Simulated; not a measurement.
# CeCu5, PBE +U: a self-consistent calculation at fixed positions

Program: an electronic-structure code (development build), plane waves with its own PAW datasets. The cell matches entry 1524545 of the Crystallography Open Database, at 0.960 times its volume per atom.

## Input

Lengths are in Å, energies in eV and positions fractional. Keys for the starting density, mixing and convergence are left out.

```yaml
crystal:
  lattice:
    - [5.06208522, 0.0, 0.0]
    - [-2.53104261, 4.383898, 0.0]
    - [0.0, 0.0, 4.0686103]
  atoms:
    - { symbol: Ce, position: [0.0, 0.0, 0.0] }
    - { symbol: Cu, position: [0.3333, 0.6667, 0.0] }
    - { symbol: Cu, position: [0.6666, 0.3333, 0.0] }
    - { symbol: Cu, position: [0.5, 0.0, 0.5] }
    - { symbol: Cu, position: [0.5, 0.5, 0.5] }
    - { symbol: Cu, position: [0.0, 0.5, 0.5] }
kpoints:
  mp_grid: { grid: [4, 4, 5], shift: [0.0, 0.0, 0.5] }
magnetization:
  spin_polarized: true
scf:
  occupations: { method: fermi_dirac }
hamiltonian:
  pseudopotentials: { kind: paw }
  xc: pbe
  hubbard:
    projectors: all-electron-ortho-atomic
    sites:
      - { species: Ce, l: f, u_eff: 5.52 }
      - { species: Cu, l: d, u_eff: 6.75 }
basis:
  ecutwfc: 420
```

## Result

- Free energy: -39698.2111 eV per cell, -6616.3685 eV per atom (its zero depends on the PAW datasets)
- Energy extrapolated to zero smearing: -39698.1427 eV per cell
- Valence electrons: 107
- k-points at the start of the run: 21
- Spin: collinear
- Total spin moment of the cell: about 1.2 μB

Electrons near each atom are the smooth valence density's integral over a sphere (radii in Å: Ce 1.40, Cu 1.40). The spheres may overlap, only waves up to 11 Å⁻¹ are summed, and the values aren't ionic charges. The spin moments are the program's own, from other spheres that don't overlap.

| Atom | Electrons | Spin moment, μB |
|---|---|---|
| Ce 1 | 9.39 | 1.01 |
| Cu 2 | 18.83 | 0.01 |
| Cu 3 | 18.83 | 0.01 |
| Cu 4 | 18.85 | 0.01 |
| Cu 5 | 18.85 | 0.01 |
| Cu 6 | 18.85 | 0.01 |

Long-wave Fourier components of the smooth valence density, as its integral over the cell times exp(-iG·r), in electrons:

| h k l | d, Å | Re | Im |
|---|---|---|---|
| 0 1 0 | 4.384 | -26.0 | 0.00 |
| 1 0 0 | 4.384 | -26.0 | -0.01 |
| 1 -1 0 | 4.384 | -26.0 | -0.01 |
| 0 0 1 | 4.069 | -9.45 | 0.00 |
| 0 1 1 | 2.982 | 4.53 | 0.00 |
| 0 1 -1 | 2.982 | 4.53 | 0.00 |
| 1 0 1 | 2.982 | 4.51 | 0.00 |
| 1 0 -1 | 2.982 | 4.51 | 0.00 |
| 1 -1 1 | 2.982 | 4.51 | 0.00 |
| 1 -1 -1 | 2.982 | 4.51 | 0.00 |
| 1 1 0 | 2.531 | 16.6 | 0.01 |
| 1 -2 0 | 2.531 | 16.6 | 0.01 |
| 2 -1 0 | 2.531 | 16.6 | 0.02 |
| 0 2 0 | 2.192 | 26.6 | 0.00 |

This state isn't known to be the ground state. An open f shell has many self-consistent states, and a run often ends in a higher one.
